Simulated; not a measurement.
# Tl2, a composed functional: a self-consistent calculation at fixed positions

Program: an electronic-structure code (development build), plane waves with its own PAW datasets. The system is an isolated atom, molecule or cluster in a periodic box.

## Input

Lengths are in Å, energies in eV and positions fractional. Keys for the starting density, mixing and convergence are left out.

```yaml
crystal:
  lattice:
    - [12.954955, 0.0, 0.0]
    - [0.0, 12.274747, 0.0]
    - [0.0, 0.0, 12.090218]
  atoms:
    - { symbol: Tl, position: [0.900658, 0.003053, 0.972142] }
    - { symbol: Tl, position: [0.665108, 0.121734, 0.12283] }
kpoints:
  mp_grid: { grid: [1, 1, 1], shift: [0.0, 0.0, 0.0] }
magnetization:
  spin_polarized: false
scf:
  occupations: { method: fermi_dirac }
  lower_state_search: "off"
hamiltonian:
  pseudopotentials: { kind: paw }
  xc: { exchange: rpw86, correlation: lda }
basis:
  ecutwfc: 420
```

## Result

- Free energy: -23244.1121 eV per cell, -11622.0561 eV per atom (its zero depends on the PAW datasets)
- Energy extrapolated to zero smearing: -23243.9459 eV per cell
- Valence electrons: 26
- k-points at the start of the run: 1
- Spin: not polarised

Electrons near each atom are the smooth valence density's integral over a sphere (radii in Å: Tl 1.40). The spheres may overlap, only waves up to 11 Å⁻¹ are summed, and the values aren't ionic charges.

| Atom | Electrons |
|---|---|
| Tl 1 | 11.12 |
| Tl 2 | 11.12 |

Long-wave Fourier components of the smooth valence density, as its integral over the cell times exp(-iG·r), in electrons:

| h k l | d, Å | Re | Im |
|---|---|---|---|
| 1 0 0 | 12.955 | 3.77 | 18.0 |
| 0 1 0 | 12.275 | 21.3 | -8.83 |
| 0 0 1 | 12.090 | 21.1 | -6.48 |
| 1 1 0 | 8.910 | 12.5 | 18.4 |
| 1 -1 0 | 8.910 | -1.93 | 10.3 |
| 1 0 1 | 8.839 | 11.1 | 20.1 |
| 1 0 -1 | 8.839 | -0.76 | 8.25 |
| 0 1 1 | 8.614 | 12.1 | -9.98 |
| 0 1 -1 | 8.614 | 23.5 | -2.21 |
| 1 1 1 | 7.173 | 17.7 | 14.2 |
| 1 1 -1 | 7.173 | 4.49 | 14.5 |
| 1 -1 1 | 7.173 | 2.06 | 18.2 |
| 1 -1 -1 | 7.173 | 0.15 | -0.28 |
| 2 0 0 | 6.478 | -1.84 | 0.81 |

This state isn't known to be the ground state.
